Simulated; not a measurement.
# O2Te4Co4, PBE: a self-consistent calculation at fixed positions

Program: an electronic-structure code (development build), plane waves with its own PAW datasets. The cell is a known structure type with other elements put in, then strained and with its atoms displaced. It was generated, and needn't be a real material.

## Input

Lengths are in Å, energies in eV and positions fractional. Keys for the starting density, mixing and convergence are left out.

```yaml
crystal:
  lattice:
    - [3.612321, 0.02671, -0.009863]
    - [-1.783029, 3.151527, 0.023053]
    - [-0.039506, 0.083816, 14.645301]
  atoms:
    - { symbol: O, position: [0.335648, 0.668925, 0.252223] }
    - { symbol: O, position: [0.671019, 0.355337, 0.748304] }
    - { symbol: Te, position: [0.333669, 0.679623, 0.591645] }
    - { symbol: Te, position: [0.671746, 0.336238, 0.087442] }
    - { symbol: Te, position: [0.329516, 0.678171, 0.917285] }
    - { symbol: Te, position: [0.672158, 0.33786, 0.413424] }
    - { symbol: Co, position: [0.017757, 0.011828, 0.165298] }
    - { symbol: Co, position: [0.009099, 0.009681, 0.666983] }
    - { symbol: Co, position: [0.991979, 0.985311, 0.331418] }
    - { symbol: Co, position: [0.998797, 0.99901, 0.834271] }
kpoints:
  mp_grid: { grid: [6, 6, 2], shift: [0.5, 0.5, 0.5] }
magnetization:
  spin_polarized: false
scf:
  occupations: { method: fermi_dirac }
  lower_state_search: "off"
hamiltonian:
  pseudopotentials: { kind: paw }
  xc: pbe
total_charge: 1
basis:
  ecutwfc: 420
```

## Result

- Free energy: -49566.5740 eV per cell, -4956.6574 eV per atom (its zero depends on the PAW datasets)
- Energy extrapolated to zero smearing: -49566.4473 eV per cell
- Valence electrons: 143
- k-points at the start of the run: 36
- Spin: not polarised

Electrons near each atom are the smooth valence density's integral over a sphere (radii in Å: O 0.95, Te 1.40, Co 1.39). The spheres may overlap, only waves up to 11 Å⁻¹ are summed, and the values aren't ionic charges.

| Atom | Electrons |
|---|---|
| O 1 | 5.36 |
| O 2 | 5.36 |
| Te 3 | 14.24 |
| Te 4 | 14.25 |
| Te 5 | 14.20 |
| Te 6 | 14.19 |
| Co 7 | 16.82 |
| Co 8 | 16.88 |
| Co 9 | 16.76 |
| Co 10 | 16.72 |

Long-wave Fourier components of the smooth valence density, as its integral over the cell times exp(-iG·r), in electrons:

| h k l | d, Å | Re | Im |
|---|---|---|---|
| 0 0 1 | 14.644 | 0.68 | -0.04 |
| 0 0 2 | 7.322 | -17.2 | -0.97 |
| 0 0 3 | 4.881 | 2.31 | 0.23 |
| 0 0 4 | 3.661 | -43.2 | 1.14 |
| 0 1 0 | 3.164 | 27.9 | 0.85 |
| 1 0 0 | 3.157 | 28.3 | -1.12 |
| 1 -1 0 | 3.117 | 26.3 | -2.00 |
| 0 1 1 | 3.100 | -9.01 | -0.13 |
| 1 0 1 | 3.087 | 9.96 | -1.03 |
| 0 1 -1 | 3.086 | 9.53 | -0.77 |
| 1 0 -1 | 3.086 | -9.18 | -0.98 |
| 1 -1 -1 | 3.055 | 9.62 | 0.44 |
| 1 -1 1 | 3.042 | -9.48 | -0.04 |
| 0 0 5 | 2.929 | -1.18 | -0.41 |

This state isn't known to be the ground state.
